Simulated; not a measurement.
# Se4Cm2, PBE: a self-consistent calculation at fixed positions

Program: an electronic-structure code (development build), plane waves with its own PAW datasets. The cell is a known structure type with other elements put in, then strained and with its atoms displaced. It was generated, and needn't be a real material.

## Input

Lengths are in Å, energies in eV and positions fractional. Keys for the starting density, mixing and convergence are left out.

```yaml
crystal:
  lattice:
    - [4.155584, -0.036146, -0.012817]
    - [-0.036146, 4.056478, -0.103984]
    - [-0.026149, -0.212152, 8.618337]
  atoms:
    - { symbol: Se, position: [0.942477, 0.978048, 0.987946] }
    - { symbol: Se, position: [0.510014, 0.509062, 0.995228] }
    - { symbol: Se, position: [0.533238, 0.02333, 0.627414] }
    - { symbol: Se, position: [0.019695, 0.506532, 0.382645] }
    - { symbol: Cm, position: [0.476891, 0.006364, 0.251275] }
    - { symbol: Cm, position: [0.026248, 0.504673, 0.739172] }
kpoints:
  mp_grid: { grid: [4, 5, 2], shift: [0.5, 0.0, 0.5] }
magnetization:
  spin_polarized: false
scf:
  occupations: { method: fermi_dirac }
  lower_state_search: "off"
hamiltonian:
  pseudopotentials: { kind: paw }
  xc: pbe
basis:
  ecutwfc: 420
```

## Result

- Free energy: -54263.7909 eV per cell, -9043.9651 eV per atom (its zero depends on the PAW datasets)
- Energy extrapolated to zero smearing: -54263.1289 eV per cell
- Valence electrons: 100
- k-points at the start of the run: 20
- Spin: not polarised

Electrons near each atom are the smooth valence density's integral over a sphere (radii in Å: Se 1.40, Cm 1.40). The spheres may overlap, only waves up to 11 Å⁻¹ are summed, and the values aren't ionic charges.

| Atom | Electrons |
|---|---|
| Se 1 | 15.02 |
| Se 2 | 15.01 |
| Se 3 | 14.98 |
| Se 4 | 14.97 |
| Cm 5 | 15.40 |
| Cm 6 | 15.45 |

Long-wave Fourier components of the smooth valence density, as its integral over the cell times exp(-iG·r), in electrons:

| h k l | d, Å | Re | Im |
|---|---|---|---|
| 0 0 1 | 8.610 | 7.15 | 2.26 |
| 0 0 2 | 4.305 | 1.20 | 1.16 |
| 1 0 0 | 4.155 | -0.64 | 2.53 |
| 0 1 0 | 4.052 | -0.25 | 0.99 |
| 1 0 -1 | 3.752 | 0.87 | -2.02 |
| 0 1 -1 | 3.740 | 0.51 | 8.87 |
| 1 0 1 | 3.732 | -5.14 | 11.1 |
| 0 1 1 | 3.597 | 1.85 | -2.07 |
| 0 1 -2 | 3.028 | 0.64 | 21.7 |
| 1 0 -2 | 3.000 | -2.13 | -13.8 |
| 1 0 2 | 2.980 | 3.52 | 28.0 |
| 1 -1 0 | 2.927 | -18.8 | 3.40 |
| 0 1 2 | 2.879 | -3.80 | -16.5 |
| 1 1 0 | 2.876 | -18.7 | 10.0 |

This state isn't known to be the ground state.
